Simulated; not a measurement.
# I6Pt2Re2, PBE: a self-consistent calculation at fixed positions

Program: an electronic-structure code (development build), plane waves with its own PAW datasets. The cell is a known structure type with other elements put in, then strained and with its atoms displaced. It was generated, and needn't be a real material.

## Input

Lengths are in Å, energies in eV and positions fractional. Keys for the starting density, mixing and convergence are left out.

```yaml
crystal:
  lattice:
    - [3.960413, 0.070159, 0.055667]
    - [1.867308, -6.766396, 0.127126]
    - [-0.142712, 0.158188, -11.306824]
  atoms:
    - { symbol: I, position: [0.951855, 0.137272, 0.76667] }
    - { symbol: I, position: [0.021402, 0.852536, 0.231282] }
    - { symbol: Pt, position: [0.241814, 0.526976, 0.749772] }
    - { symbol: Pt, position: [0.734982, 0.487008, 0.239368] }
    - { symbol: I, position: [0.669439, 0.740505, 0.940201] }
    - { symbol: I, position: [0.358406, 0.287527, 0.448438] }
    - { symbol: I, position: [0.343473, 0.287942, 0.060606] }
    - { symbol: I, position: [0.678737, 0.687801, 0.545434] }
    - { symbol: Re, position: [0.018496, 0.993548, 0.010587] }
    - { symbol: Re, position: [0.999125, 0.006975, 0.503015] }
kpoints:
  mp_grid: { grid: [5, 3, 2], shift: [0.5, 0.0, 0.5] }
magnetization:
  spin_polarized: false
scf:
  occupations: { method: fermi_dirac }
  lower_state_search: "off"
hamiltonian:
  pseudopotentials: { kind: paw }
  xc: pbe
basis:
  ecutwfc: 420
```

## Result

- Free energy: -91849.7316 eV per cell, -9184.9732 eV per atom (its zero depends on the PAW datasets)
- Energy extrapolated to zero smearing: -91849.4850 eV per cell
- Valence electrons: 168
- k-points at the start of the run: 15
- Spin: not polarised

Electrons near each atom are the smooth valence density's integral over a sphere (radii in Å: I 1.40, Pt 1.40, Re 1.40). The spheres may overlap, only waves up to 11 Å⁻¹ are summed, and the values aren't ionic charges.

| Atom | Electrons |
|---|---|
| I 1 | 14.96 |
| I 2 | 14.99 |
| Pt 3 | 16.58 |
| Pt 4 | 16.61 |
| I 5 | 15.08 |
| I 6 | 15.01 |
| I 7 | 15.02 |
| I 8 | 14.97 |
| Re 9 | 13.44 |
| Re 10 | 13.16 |

Long-wave Fourier components of the smooth valence density, as its integral over the cell times exp(-iG·r), in electrons:

| h k l | d, Å | Re | Im |
|---|---|---|---|
| 0 0 1 | 11.300 | 3.92 | -1.27 |
| 0 1 0 | 6.796 | -0.74 | 1.64 |
| 0 1 -1 | 5.901 | 5.68 | 1.31 |
| 0 1 1 | 5.750 | 5.28 | 2.82 |
| 0 0 2 | 5.650 | 10.1 | -3.82 |
| 0 1 -2 | 4.409 | 23.8 | -3.72 |
| 0 1 2 | 4.284 | 25.3 | 1.07 |
| 1 0 0 | 3.836 | 17.7 | 2.82 |
| 0 0 3 | 3.767 | -14.9 | -2.80 |
| 1 1 0 | 3.765 | 8.83 | 4.07 |
| 1 0 -1 | 3.653 | -4.13 | -3.41 |
| 1 0 1 | 3.612 | 9.92 | 1.06 |
| 1 1 -1 | 3.609 | -0.18 | 0.92 |
| 1 1 1 | 3.536 | -0.12 | 0.66 |

This state isn't known to be the ground state.
